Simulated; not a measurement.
# W, PBE0: a self-consistent calculation at fixed positions

Program: an electronic-structure code (development build), plane waves with its own PAW datasets. The system is an isolated atom, molecule or cluster in a periodic box.

## Input

Lengths are in Å, energies in eV and positions fractional. Keys for the starting density, mixing and convergence are left out.

```yaml
crystal:
  lattice:
    - [9.744714, 0.0, 0.0]
    - [0.0, 9.744714, 0.0]
    - [0.0, 0.0, 9.744714]
  atoms:
    - { symbol: W, position: [0.5, 0.5, 0.5], spin: 4.0 }
kpoints:
  mp_grid: { grid: [1, 1, 1], shift: [0, 0, 0] }
magnetization:
  spin_polarized: true
scf:
  occupations: { method: fermi_dirac }
hamiltonian:
  pseudopotentials: { kind: paw }
  xc: pbe0
basis:
  ecutwfc: 420
```

## Result

- Free energy: -10375.5391 eV per cell, -10375.5391 eV per atom (its zero depends on the PAW datasets)
- Energy extrapolated to zero smearing: -10375.5391 eV per cell
- Valence electrons: 14
- k-points at the start of the run: 1
- Spin: collinear
- Total spin moment of the cell: about 6.0 μB

Electrons near each atom are the smooth valence density's integral over a sphere (radii in Å: W 1.40). The spheres may overlap, only waves up to 11 Å⁻¹ are summed, and the values aren't ionic charges. The spin moments are the program's own, from other spheres that don't overlap.

| Atom | Electrons | Spin moment, μB |
|---|---|---|
| W 1 | 12.09 | 6.00 |

Long-wave Fourier components of the smooth valence density, as its integral over the cell times exp(-iG·r), in electrons:

| h k l | d, Å | Re | Im |
|---|---|---|---|
| 0 0 1 | 9.745 | -13.0 | 0.00 |
| 0 1 0 | 9.745 | -13.0 | 0.00 |
| 1 0 0 | 9.745 | -13.0 | 0.00 |
| 0 1 1 | 6.891 | 12.2 | 0.00 |
| 0 1 -1 | 6.891 | 12.2 | 0.00 |
| 1 0 1 | 6.891 | 12.2 | 0.00 |
| 1 0 -1 | 6.891 | 12.2 | 0.00 |
| 1 1 0 | 6.891 | 12.2 | 0.00 |
| 1 -1 0 | 6.891 | 12.2 | 0.00 |
| 1 1 1 | 5.626 | -11.4 | 0.00 |
| 1 1 -1 | 5.626 | -11.4 | 0.00 |
| 1 -1 1 | 5.626 | -11.4 | 0.00 |
| 1 -1 -1 | 5.626 | -11.4 | 0.00 |
| 0 0 2 | 4.872 | 10.7 | 0.00 |

This state isn't known to be the ground state.
